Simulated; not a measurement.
# O8H4P2Cs2, PBE: a self-consistent calculation at fixed positions

Program: an electronic-structure code (development build), plane waves with its own PAW datasets. The cell is disordered. It was generated, and needn't be a real material.

## Input

Lengths are in Å, energies in eV and positions fractional. Keys for the starting density, mixing and convergence are left out.

```yaml
crystal:
  lattice:
    - [7.416348, -0.760624, 0.876331]
    - [0.022523, 5.605027, -0.062119]
    - [1.388434, 0.654686, 6.335734]
  atoms:
    - { symbol: O, position: [0.069516, 0.456271, 0.142223] }
    - { symbol: O, position: [0.052327, 0.19621, 0.961919] }
    - { symbol: H, position: [0.703134, 0.048647, 0.322924] }
    - { symbol: H, position: [0.395982, 0.282439, 0.994327] }
    - { symbol: P, position: [0.832238, 0.362991, 0.441605] }
    - { symbol: P, position: [0.280238, 0.404297, 0.515049] }
    - { symbol: O, position: [0.182949, 0.171552, 0.165283] }
    - { symbol: O, position: [0.198172, 0.502578, 0.839426] }
    - { symbol: H, position: [0.674625, 0.2572, 0.983232] }
    - { symbol: H, position: [0.498544, 0.638599, 0.492759] }
    - { symbol: O, position: [0.450294, 0.924295, 0.510624] }
    - { symbol: O, position: [0.874208, 0.419361, 0.979077] }
    - { symbol: O, position: [0.770841, 0.771873, 0.278365] }
    - { symbol: O, position: [0.615965, 0.342342, 0.761625] }
    - { symbol: Cs, position: [0.45738, 0.784715, 0.047925] }
    - { symbol: Cs, position: [0.007719, 0.865387, 0.615757] }
kpoints:
  mp_grid: { grid: [3, 3, 3], shift: [0.5, 0.5, 0.0] }
magnetization:
  spin_polarized: false
scf:
  occupations: { method: fermi_dirac }
  lower_state_search: "off"
hamiltonian:
  pseudopotentials: { kind: paw }
  xc: pbe
basis:
  ecutwfc: 420
```

## Result

- Free energy: -17423.8524 eV per cell, -1088.9908 eV per atom (its zero depends on the PAW datasets)
- Energy extrapolated to zero smearing: -17423.6649 eV per cell
- Valence electrons: 80
- k-points at the start of the run: 14
- Spin: not polarised

Electrons near each atom are the smooth valence density's integral over a sphere (radii in Å: O 0.95, H 0.66, P 1.39, Cs 1.40). The spheres may overlap, only waves up to 11 Å⁻¹ are summed, and the values aren't ionic charges.

| Atom | Electrons |
|---|---|
| O 1 | 5.29 |
| O 2 | 5.20 |
| H 3 | 0.41 |
| H 4 | 0.41 |
| P 5 | 3.77 |
| P 6 | 3.87 |
| O 7 | 5.28 |
| O 8 | 5.30 |
| H 9 | 0.43 |
| H 10 | 0.45 |
| O 11 | 5.27 |
| O 12 | 5.25 |
| O 13 | 5.27 |
| O 14 | 5.35 |
| Cs 15 | 6.70 |
| Cs 16 | 6.70 |

Long-wave Fourier components of the smooth valence density, as its integral over the cell times exp(-iG·r), in electrons:

| h k l | d, Å | Re | Im |
|---|---|---|---|
| 1 0 0 | 7.063 | 8.81 | -4.61 |
| 0 0 1 | 6.139 | 8.43 | -1.08 |
| 1 0 1 | 5.628 | 9.21 | -6.73 |
| 0 1 0 | 5.532 | -8.08 | -5.52 |
| 1 -1 0 | 4.670 | -3.00 | 8.62 |
| 0 1 1 | 4.400 | -5.81 | -14.5 |
| 1 1 0 | 4.096 | -10.3 | -9.54 |
| 1 0 -1 | 4.029 | 7.20 | -0.71 |
| 1 1 1 | 3.967 | -12.7 | 5.14 |
| 1 -1 1 | 3.924 | 3.85 | 4.07 |
| 0 1 -1 | 3.869 | -13.7 | -5.73 |
| 2 0 1 | 3.611 | 5.24 | -1.28 |
| 1 -1 -1 | 3.539 | -7.83 | 13.2 |
| 2 0 0 | 3.531 | 3.78 | -4.65 |

This state isn't known to be the ground state.
